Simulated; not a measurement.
# S8Cu4Cd2Ge2, r2SCAN: a self-consistent calculation at fixed positions

Program: an electronic-structure code (development build), plane waves with its own PAW datasets. The cell is strained, with displaced atoms. It was generated, and needn't be a real material.

## Input

Lengths are in Å, energies in eV and positions fractional. Keys for the starting density, mixing and convergence are left out.

```yaml
crystal:
  lattice:
    - [7.626742, -0.015785, 0.05446]
    - [-0.013452, 6.62659, -0.031831]
    - [0.044598, -0.030588, 6.399262]
  atoms:
    - { symbol: S, position: [0.226663, 0.336669, 0.380633] }
    - { symbol: S, position: [0.250805, 0.674932, 0.864983] }
    - { symbol: S, position: [0.764964, 0.334703, 0.351267] }
    - { symbol: S, position: [0.73057, 0.667481, 0.869965] }
    - { symbol: S, position: [0.995479, 0.172243, 0.834564] }
    - { symbol: S, position: [0.486544, 0.788017, 0.332668] }
    - { symbol: Cu, position: [0.244057, 0.356273, 0.972182] }
    - { symbol: Cu, position: [0.255488, 0.665494, 0.48666] }
    - { symbol: Cu, position: [0.754026, 0.317535, 0.001083] }
    - { symbol: Cu, position: [0.766813, 0.668984, 0.510091] }
    - { symbol: S, position: [0.004585, 0.842477, 0.398529] }
    - { symbol: S, position: [0.487606, 0.14282, 0.907656] }
    - { symbol: Cd, position: [0.993061, 0.838797, 0.992805] }
    - { symbol: Cd, position: [0.490558, 0.189571, 0.502389] }
    - { symbol: Ge, position: [0.011855, 0.180274, 0.495112] }
    - { symbol: Ge, position: [0.518677, 0.816144, 0.96803] }
kpoints:
  mp_grid: { grid: [3, 3, 3], shift: [0.5, 0.0, 0.0] }
magnetization:
  spin_polarized: false
scf:
  occupations: { method: cold, width: 0.1028 }
  lower_state_search: "off"
hamiltonian:
  pseudopotentials: { kind: paw }
  xc: r2scan
basis:
  ecutwfc: 500
```

## Result

- Free energy: -58919.9585 eV per cell, -3682.4974 eV per atom (its zero depends on the PAW datasets)
- Energy extrapolated to zero smearing: -58919.9585 eV per cell
- Valence electrons: 192
- k-points at the start of the run: 14
- Spin: not polarised

Electrons near each atom are the smooth valence density's integral over a sphere (radii in Å: S 1.32, Cu 1.40, Cd 1.40, Ge 1.40). The spheres may overlap, only waves up to 11 Å⁻¹ are summed, and the values aren't ionic charges.

| Atom | Electrons |
|---|---|
| S 1 | 5.64 |
| S 2 | 5.50 |
| S 3 | 5.43 |
| S 4 | 5.73 |
| S 5 | 5.55 |
| S 6 | 5.42 |
| Cu 7 | 18.55 |
| Cu 8 | 18.82 |
| Cu 9 | 18.61 |
| Cu 10 | 18.58 |
| S 11 | 5.45 |
| S 12 | 5.45 |
| Cd 13 | 18.88 |
| Cd 14 | 18.73 |
| Ge 15 | 13.43 |
| Ge 16 | 13.48 |

Long-wave Fourier components of the smooth valence density, as the integral over the cell of the density times exp(-iG·r), in electrons:

| h k l | d, Å | Re | Im |
|---|---|---|---|
| 1 0 0 | 7.626 | 3.08 | -0.71 |
| 0 1 0 | 6.626 | -9.78 | 0.37 |
| 0 0 1 | 6.399 | -0.19 | 5.41 |
| 1 -1 0 | 5.012 | 3.27 | -2.70 |
| 1 1 0 | 4.992 | 1.21 | 10.0 |
| 1 0 1 | 4.936 | 7.08 | 4.53 |
| 1 0 -1 | 4.868 | 5.77 | 5.38 |
| 0 1 -1 | 4.625 | 3.22 | -7.85 |
| 0 1 1 | 4.581 | 2.36 | -6.18 |
| 1 -1 1 | 3.978 | -0.41 | 11.3 |
| 1 1 1 | 3.940 | 5.13 | -4.49 |
| 1 1 -1 | 3.932 | 6.10 | 7.05 |
| 1 -1 -1 | 3.914 | 2.45 | 1.89 |
| 2 0 0 | 3.813 | -11.8 | 3.07 |

This state isn't known to be the ground state.
